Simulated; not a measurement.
# Na4O8Ni2Ge2, r2SCAN: a self-consistent calculation at fixed positions

Program: an electronic-structure code (development build), plane waves with its own PAW datasets. The cell is a known structure type with other elements put in, at an estimated volume. It was generated, and needn't be a real material.

## Input

Lengths are in Å, energies in eV and positions fractional. Keys for the starting density, mixing and convergence are left out.

```yaml
crystal:
  lattice:
    - [5.33069624, 0.0, 0.0]
    - [-0.00102072, 7.18177472, 0.0]
    - [0.0, 0.0, 5.60899419]
  atoms:
    - { symbol: Na, position: [0.4842, 0.2504, 0.3212] }
    - { symbol: Na, position: [0.9842, 0.7504, 0.6788] }
    - { symbol: O, position: [0.9246, 0.2229, 0.3818] }
    - { symbol: O, position: [0.4246, 0.7229, 0.6182] }
    - { symbol: O, position: [0.4215, 0.5471, 0.1547] }
    - { symbol: O, position: [0.9215, 0.0471, 0.8453] }
    - { symbol: O, position: [0.3664, 0.9518, 0.2047] }
    - { symbol: O, position: [0.8664, 0.4518, 0.7953] }
    - { symbol: Na, position: [0.9967, 0.4862, 0.1804] }
    - { symbol: Na, position: [0.4967, 0.9862, 0.8196] }
    - { symbol: Ni, position: [0.0, 0.0, 0.1855] }
    - { symbol: Ni, position: [0.5, 0.5, 0.8145] }
    - { symbol: O, position: [0.8346, 0.7733, 0.2925] }
    - { symbol: O, position: [0.3346, 0.2733, 0.7075] }
    - { symbol: Ge, position: [0.0061, 0.2451, 0.6845] }
    - { symbol: Ge, position: [0.5061, 0.7451, 0.3155] }
kpoints:
  mp_grid: { grid: [4, 3, 3], shift: [0.0, 0.5, 0.5] }
magnetization:
  spin_polarized: false
scf:
  occupations: { method: cold, width: 0.0306 }
  lower_state_search: "off"
hamiltonian:
  pseudopotentials: { kind: paw }
  xc: r2scan
basis:
  ecutwfc: 500
```

## Result

- Free energy: -30801.8197 eV per cell, -1925.1137 eV per atom (its zero depends on the PAW datasets)
- Energy extrapolated to zero smearing: -30801.8183 eV per cell
- Valence electrons: 148
- k-points at the start of the run: 14
- Spin: not polarised

Electrons near each atom are the smooth valence density's integral over a sphere (radii in Å: Na 1.40, O 0.95, Ni 1.38, Ge 1.40). The spheres may overlap, only waves up to 11 Å⁻¹ are summed, and the values aren't ionic charges.

| Atom | Electrons |
|---|---|
| Na 1 | 8.38 |
| Na 2 | 8.38 |
| O 3 | 5.76 |
| O 4 | 5.76 |
| O 5 | 5.77 |
| O 6 | 5.77 |
| O 7 | 5.74 |
| O 8 | 5.74 |
| Na 9 | 8.46 |
| Na 10 | 8.46 |
| Ni 11 | 17.73 |
| Ni 12 | 17.73 |
| O 13 | 5.76 |
| O 14 | 5.76 |
| Ge 15 | 14.98 |
| Ge 16 | 14.98 |

Long-wave Fourier components of the smooth valence density, as its integral over the cell times exp(-iG·r), in electrons:

| h k l | d, Å | Re | Im |
|---|---|---|---|
| 0 0 1 | 5.609 | 1.22 | 0.00 |
| 0 1 1 | 4.421 | 14.5 | -18.2 |
| 0 1 -1 | 4.421 | -14.5 | 18.2 |
| 1 -1 0 | 4.281 | 23.8 | 16.5 |
| 1 1 0 | 4.280 | 18.2 | -18.3 |
| 1 0 1 | 3.864 | 0.10 | -5.06 |
| 1 0 -1 | 3.864 | -0.10 | 5.06 |
| 0 2 0 | 3.591 | 5.78 | 0.90 |
| 1 -1 1 | 3.403 | 5.29 | -5.01 |
| 1 -1 -1 | 3.403 | 5.29 | -5.01 |
| 1 1 1 | 3.403 | 7.88 | 4.07 |
| 1 1 -1 | 3.403 | 7.88 | 4.07 |
| 0 2 1 | 3.024 | 44.9 | 1.53 |
| 0 2 -1 | 3.024 | 44.9 | 1.53 |

This state isn't known to be the ground state.
